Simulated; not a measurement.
# GaS4Cu2Zn, r2SCAN: a self-consistent calculation at fixed positions

Program: an electronic-structure code (development build), plane waves with its own PAW datasets. The cell is a known structure type with other elements put in, then strained and with its atoms displaced. It was generated, and needn't be a real material.

## Input

Lengths are in Å, energies in eV and positions fractional. Keys for the starting density, mixing and convergence are left out.

```yaml
crystal:
  lattice:
    - [-0.089606, 5.326446, 0.008839]
    - [5.319986, -0.089606, 0.025997]
    - [2.589281, 2.60961, -5.330889]
  atoms:
    - { symbol: Ga, position: [0.521334, 0.510123, 0.994403] }
    - { symbol: S, position: [0.603392, 0.604064, 0.283692] }
    - { symbol: S, position: [0.365421, 0.887632, 0.726489] }
    - { symbol: S, position: [0.104478, 0.120973, 0.262289] }
    - { symbol: S, position: [0.896217, 0.383517, 0.730904] }
    - { symbol: Cu, position: [0.761739, 0.224231, 0.522546] }
    - { symbol: Cu, position: [0.259564, 0.739217, 0.482781] }
    - { symbol: Zn, position: [0.998938, 0.975459, 0.00219] }
kpoints:
  mp_grid: { grid: [4, 4, 4], shift: [0.0, 0.5, 0.5] }
magnetization:
  spin_polarized: false
scf:
  occupations: { method: fermi_dirac }
  lower_state_search: "off"
hamiltonian:
  pseudopotentials: { kind: paw }
  xc: r2scan
basis:
  ecutwfc: 500
```

## Result

- Free energy: -24006.4436 eV per cell, -3000.8055 eV per atom (its zero depends on the PAW datasets)
- Energy extrapolated to zero smearing: -24006.3777 eV per cell
- Valence electrons: 87
- k-points at the start of the run: 32
- Spin: not polarised

Electrons near each atom are the smooth valence density's integral over a sphere (radii in Å: Ga 1.40, S 1.32, Cu 1.40, Zn 1.40). The spheres may overlap, only waves up to 11 Å⁻¹ are summed, and the values aren't ionic charges.

| Atom | Electrons |
|---|---|
| Ga 1 | 12.01 |
| S 2 | 5.53 |
| S 3 | 5.44 |
| S 4 | 5.45 |
| S 5 | 5.52 |
| Cu 6 | 18.94 |
| Cu 7 | 19.04 |
| Zn 8 | 11.45 |

Long-wave Fourier components of the smooth valence density, as its integral over the cell times exp(-iG·r), in electrons:

| h k l | d, Å | Re | Im |
|---|---|---|---|
| 0 0 1 | 5.348 | -15.1 | 0.83 |
| 0 1 0 | 4.780 | 0.53 | 1.97 |
| 1 0 0 | 4.773 | 0.15 | 0.84 |
| 1 0 1 | 4.760 | -4.10 | 1.69 |
| 0 1 1 | 4.743 | 1.86 | 1.87 |
| 1 -1 0 | 3.827 | -12.0 | 3.85 |
| 1 1 1 | 3.701 | -12.5 | -1.48 |
| 1 -1 1 | 3.119 | 46.6 | -18.5 |
| 1 -1 -1 | 3.106 | 46.1 | 4.05 |
| 1 1 0 | 3.056 | 47.2 | -9.70 |
| 1 1 2 | 3.030 | 45.5 | 10.9 |
| 0 1 -1 | 2.975 | -5.19 | 1.23 |
| 1 0 -1 | 2.967 | 2.92 | 1.07 |
| 1 0 2 | 2.958 | 5.75 | -0.40 |

This state isn't known to be the ground state.
